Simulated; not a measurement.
# Ba2Co2S4, PBEsol: a self-consistent calculation at fixed positions

Program: an electronic-structure code (development build), plane waves with its own PAW datasets. The cell is strained, with displaced atoms. It was generated, and needn't be a real material.

## Input

Lengths are in Å, energies in eV and positions fractional. Keys for the starting density, mixing and convergence are left out.

```yaml
crystal:
  lattice:
    - [4.429577, -0.041915, 0.032124]
    - [-0.081969, 9.081222, 0.126362]
    - [0.065725, 0.064348, 4.689009]
  atoms:
    - { symbol: Ba, position: [0.752994, 0.178781, 0.318194] }
    - { symbol: Ba, position: [0.222214, 0.77522, 0.742636] }
    - { symbol: Co, position: [0.725212, 0.615093, 0.215146], spin: 3.0 }
    - { symbol: Co, position: [0.314002, 0.407796, 0.696883], spin: -3.0 }
    - { symbol: S, position: [0.725319, 0.835891, 0.248178] }
    - { symbol: S, position: [0.275437, 0.162748, 0.790737] }
    - { symbol: S, position: [0.268818, 0.529619, 0.216779] }
    - { symbol: S, position: [0.736646, 0.531254, 0.760758] }
kpoints:
  mp_grid: { grid: [4, 2, 4], shift: [0.0, 0.5, 0.0] }
magnetization:
  spin_polarized: true
scf:
  occupations: { method: cold, width: 0.0409 }
hamiltonian:
  pseudopotentials: { kind: paw }
  xc: pbesol
basis:
  ecutwfc: 420
```

## Result

- Free energy: -25458.9752 eV per cell, -3182.3719 eV per atom (its zero depends on the PAW datasets)
- Energy extrapolated to zero smearing: -25458.9754 eV per cell
- Valence electrons: 78
- k-points at the start of the run: 16
- Spin: collinear
- Total spin moment of the cell: about -1.0 μB

Electrons near each atom are the smooth valence density's integral over a sphere (radii in Å: Ba 1.40, Co 1.39, S 1.32). The spheres may overlap, only waves up to 11 Å⁻¹ are summed, and the values aren't ionic charges. The spin moments are the program's own, from other spheres that don't overlap.

| Atom | Electrons | Spin moment, μB |
|---|---|---|
| Ba 1 | 7.33 | 0.01 |
| Ba 2 | 7.38 | -0.01 |
| Co 3 | 17.13 | 0.87 |
| Co 4 | 16.54 | -1.74 |
| S 5 | 5.52 | 0.04 |
| S 6 | 5.33 | -0.06 |
| S 7 | 5.37 | -0.04 |
| S 8 | 5.39 | -0.05 |

Long-wave Fourier components of the smooth valence density, as its integral over the cell times exp(-iG·r), in electrons:

| h k l | d, Å | Re | Im |
|---|---|---|---|
| 0 1 0 | 9.077 | -25.9 | 4.76 |
| 0 0 1 | 4.687 | -2.07 | 0.11 |
| 0 2 0 | 4.539 | 2.12 | -7.13 |
| 1 0 0 | 4.428 | -9.04 | 1.03 |
| 0 1 1 | 4.213 | 13.7 | 3.56 |
| 0 1 -1 | 4.118 | -13.5 | 7.99 |
| 1 -1 0 | 4.010 | 19.8 | -0.44 |
| 1 1 0 | 3.950 | -6.67 | 4.06 |
| 0 2 1 | 3.307 | -22.4 | -4.55 |
| 1 0 1 | 3.254 | 32.4 | 2.03 |
| 0 2 -1 | 3.216 | 22.6 | -8.45 |
| 1 -2 0 | 3.200 | -25.7 | 0.20 |
| 1 0 -1 | 3.185 | -29.9 | 6.35 |
| 1 2 0 | 3.140 | 19.4 | -4.34 |

This state isn't known to be the ground state.
